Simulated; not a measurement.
# S2LuRb, r2SCAN: a self-consistent calculation at fixed positions

Program: an electronic-structure code (development build), plane waves with its own PAW datasets. The cell is a known structure type with other elements put in, at an estimated volume. It was generated, and needn't be a real material.

## Input

Lengths are in Å, energies in eV and positions fractional. Keys for the starting density, mixing and convergence are left out.

```yaml
crystal:
  lattice:
    - [4.004502, 0.0, 0.0]
    - [-2.002251, 3.468005, 0.0]
    - [0.0, -2.312, 7.633253]
  atoms:
    - { symbol: S, position: [0.23179, 0.46358, 0.69537] }
    - { symbol: S, position: [0.76821, 0.53642, 0.30463] }
    - { symbol: Lu, position: [0.5, 0.0, 0.5] }
    - { symbol: Rb, position: [0.0, 0.0, 0.0] }
kpoints:
  mp_grid: { grid: [5, 5, 3], shift: [0.0, 0.5, 0.0] }
magnetization:
  spin_polarized: false
scf:
  occupations: { method: gaussian, width: 0.193 }
  lower_state_search: "off"
hamiltonian:
  pseudopotentials: { kind: paw }
  xc: r2scan
basis:
  ecutwfc: 500
```

## Result

- Free energy: -19841.7395 eV per cell, -4960.4349 eV per atom (its zero depends on the PAW datasets)
- Energy extrapolated to zero smearing: -19841.7395 eV per cell
- Valence electrons: 46
- k-points at the start of the run: 24
- Spin: not polarised

Electrons near each atom are the smooth valence density's integral over a sphere (radii in Å: S 1.32, Lu 1.40, Rb 1.40). The spheres may overlap, only waves up to 11 Å⁻¹ are summed, and the values aren't ionic charges.

| Atom | Electrons |
|---|---|
| S 1 | 5.41 |
| S 2 | 5.41 |
| Lu 3 | 22.73 |
| Rb 4 | 7.49 |

Long-wave Fourier components of the smooth valence density, as its integral over the cell times exp(-iG·r), in electrons:

| h k l | d, Å | Re | Im |
|---|---|---|---|
| 0 0 1 | 7.633 | -19.1 | 0.00 |
| 0 0 2 | 3.817 | 18.8 | 0.00 |
| 0 1 -1 | 3.429 | -12.7 | 0.00 |
| 1 0 0 | 3.429 | -12.7 | 0.00 |
| 1 -1 0 | 3.429 | -12.7 | 0.00 |
| 0 1 0 | 3.319 | 16.6 | 0.00 |
| 1 0 -1 | 3.319 | 16.6 | 0.00 |
| 1 -1 1 | 3.319 | 16.6 | 0.00 |
| 0 1 -2 | 2.966 | 25.9 | 0.00 |
| 1 0 1 | 2.966 | 25.9 | 0.00 |
| 1 -1 -1 | 2.966 | 25.9 | 0.00 |
| 0 1 1 | 2.765 | -10.1 | 0.00 |
| 1 0 -2 | 2.765 | -10.1 | 0.00 |
| 1 -1 2 | 2.765 | -10.1 | 0.00 |

This state isn't known to be the ground state.
